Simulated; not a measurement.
# La5Rb5O10, a composed functional: a self-consistent calculation at fixed positions

Program: an electronic-structure code (development build), plane waves with its own PAW datasets. The cell is a slab in vacuum. It was generated, and needn't be a real material.

## Input

Lengths are in Å, energies in eV and positions fractional. Keys for the starting density, mixing and convergence are left out.

```yaml
crystal:
  lattice:
    - [6.880201, 0.0, 0.0]
    - [-0.89585, -3.484579, 0.0]
    - [0.0, 0.0, 32.16830656]
  atoms:
    - { symbol: La, position: [0.430009, 0.927895, 0.33772496] }
    - { symbol: La, position: [0.362338, 0.367303, 0.43835589] }
    - { symbol: La, position: [0.27408, 0.823041, 0.53577707] }
    - { symbol: La, position: [0.211378, 0.311494, 0.63259445] }
    - { symbol: La, position: [0.105174, 0.754851, 0.73576477] }
    - { symbol: Rb, position: [0.973583, 0.148255, 0.28270972] }
    - { symbol: Rb, position: [0.887001, 0.611035, 0.39043292] }
    - { symbol: Rb, position: [0.808685, 0.087378, 0.48339455] }
    - { symbol: Rb, position: [0.712355, 0.540577, 0.58857268] }
    - { symbol: Rb, position: [0.681433, 0.994695, 0.68700508] }
    - { symbol: O, position: [0.618175, 0.511824, 0.30868389] }
    - { symbol: O, position: [0.551834, 0.969662, 0.40982204] }
    - { symbol: O, position: [0.451018, 0.405402, 0.51013727] }
    - { symbol: O, position: [0.388525, 0.91226, 0.60622099] }
    - { symbol: O, position: [0.286422, 0.345141, 0.70756691] }
    - { symbol: O, position: [0.342716, 0.847144, 0.26423523] }
    - { symbol: O, position: [0.233562, 0.298283, 0.36956919] }
    - { symbol: O, position: [0.181357, 0.748642, 0.47275249] }
    - { symbol: O, position: [0.098301, 0.290428, 0.5634888] }
    - { symbol: O, position: [0.017391, 0.709622, 0.66484527] }
kpoints:
  mp_grid: { grid: [3, 5, 1], shift: [0.5, 0.0, 0.0] }
magnetization:
  spin_polarized: false
scf:
  occupations: { method: fermi_dirac }
  lower_state_search: "off"
hamiltonian:
  pseudopotentials: { kind: paw }
  xc: { exchange: slater, correlation: pbe }
efield:
  axis: 3
  dipole_correction: true
basis:
  ecutwfc: 420
```

## Result

- Free energy: -51190.3080 eV per cell, -2559.5154 eV per atom (its zero depends on the PAW datasets)
- Energy extrapolated to zero smearing: -51190.1482 eV per cell
- Valence electrons: 160
- k-points at the start of the run: 8
- Spin: not polarised

Electrons near each atom are the smooth valence density's integral over a sphere (radii in Å: La 1.40, Rb 1.40, O 0.95). The spheres may overlap, only waves up to 11 Å⁻¹ are summed, and the values aren't ionic charges.

| Atom | Electrons |
|---|---|
| La 1 | 8.35 |
| La 2 | 8.41 |
| La 3 | 8.69 |
| La 4 | 8.43 |
| La 5 | 8.28 |
| Rb 6 | 7.43 |
| Rb 7 | 7.46 |
| Rb 8 | 7.46 |
| Rb 9 | 7.47 |
| Rb 10 | 7.46 |
| O 11 | 5.45 |
| O 12 | 5.58 |
| O 13 | 5.61 |
| O 14 | 5.62 |
| O 15 | 5.55 |
| O 16 | 5.27 |
| O 17 | 5.56 |
| O 18 | 5.64 |
| O 19 | 5.61 |
| O 20 | 5.56 |

Long-wave Fourier components of the smooth valence density, as its integral over the cell times exp(-iG·r), in electrons:

| h k l | d, Å | Re | Im |
|---|---|---|---|
| 0 0 1 | 32.168 | -102 | 2.68 |
| 0 0 2 | 16.084 | 1.78 | -1.02 |
| 0 0 3 | 10.723 | 29.9 | -1.30 |
| 0 0 4 | 8.042 | 1.41 | 1.12 |
| 1 0 0 | 6.663 | -6.19 | -31.1 |
| 1 0 1 | 6.525 | 15.5 | 33.2 |
| 1 0 -1 | 6.525 | 1.46 | 5.43 |
| 0 0 5 | 6.434 | -17.2 | -0.42 |
| 1 0 2 | 6.156 | -14.5 | -12.3 |
| 1 0 -2 | 6.156 | -1.99 | 8.88 |
| 1 0 3 | 5.660 | 1.36 | -1.15 |
| 1 0 -3 | 5.660 | -1.31 | 1.54 |
| 0 0 6 | 5.361 | -2.23 | -0.18 |
| 1 0 4 | 5.131 | 5.41 | -0.46 |

This state isn't known to be the ground state.
